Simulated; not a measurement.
# In3Cs, a composed functional: a self-consistent calculation at fixed positions

Program: an electronic-structure code (development build), plane waves with its own PAW datasets. The cell is a known structure type with other elements put in, at an estimated volume. It was generated, and needn't be a real material.

## Input

Lengths are in Å, energies in eV and positions fractional. Keys for the starting density, mixing and convergence are left out.

```yaml
crystal:
  lattice:
    - [5.001382, 0.0, 0.0]
    - [0.0, 5.001382, 0.0]
    - [0.0, 0.0, 5.001382]
  atoms:
    - { symbol: In, position: [0.0, 0.5, 0.5] }
    - { symbol: In, position: [0.5, 0.0, 0.5] }
    - { symbol: In, position: [0.5, 0.5, 0.0] }
    - { symbol: Cs, position: [0.0, 0.0, 0.0] }
kpoints:
  mp_grid: { grid: [4, 4, 4], shift: [0.5, 0.5, 0.5] }
magnetization:
  spin_polarized: false
scf:
  occupations: { method: fermi_dirac }
  lower_state_search: "off"
hamiltonian:
  pseudopotentials: { kind: paw }
  xc: { exchange: { slater: 0.33, pbe: 0.67 }, correlation: pbe }
basis:
  ecutwfc: 420
```

## Result

- Free energy: -22193.4437 eV per cell, -5548.3609 eV per atom (its zero depends on the PAW datasets)
- Energy extrapolated to zero smearing: -22193.3984 eV per cell
- Valence electrons: 48
- k-points at the start of the run: 4
- Spin: not polarised

Electrons near each atom are the smooth valence density's integral over a sphere (radii in Å: In 1.40, Cs 1.40). The spheres may overlap, only waves up to 11 Å⁻¹ are summed, and the values aren't ionic charges.

| Atom | Electrons |
|---|---|
| In 1 | 11.33 |
| In 2 | 11.33 |
| In 3 | 11.33 |
| Cs 4 | 6.76 |

Long-wave Fourier components of the smooth valence density, as its integral over the cell times exp(-iG·r), in electrons:

| h k l | d, Å | Re | Im |
|---|---|---|---|
| 0 0 1 | 5.001 | -4.55 | 0.00 |
| 0 1 0 | 5.001 | -4.55 | 0.00 |
| 1 0 0 | 5.001 | -4.55 | 0.00 |
| 0 1 1 | 3.537 | -4.60 | 0.00 |
| 0 1 -1 | 3.537 | -4.60 | 0.00 |
| 1 0 1 | 3.537 | -4.60 | 0.00 |
| 1 0 -1 | 3.537 | -4.60 | 0.00 |
| 1 1 0 | 3.537 | -4.60 | 0.00 |
| 1 -1 0 | 3.537 | -4.60 | 0.00 |
| 1 1 1 | 2.888 | 24.4 | 0.00 |
| 1 1 -1 | 2.888 | 24.4 | 0.00 |
| 1 -1 1 | 2.888 | 24.4 | 0.00 |
| 1 -1 -1 | 2.888 | 24.4 | 0.00 |
| 0 0 2 | 2.501 | 20.7 | 0.00 |

This state isn't known to be the ground state.
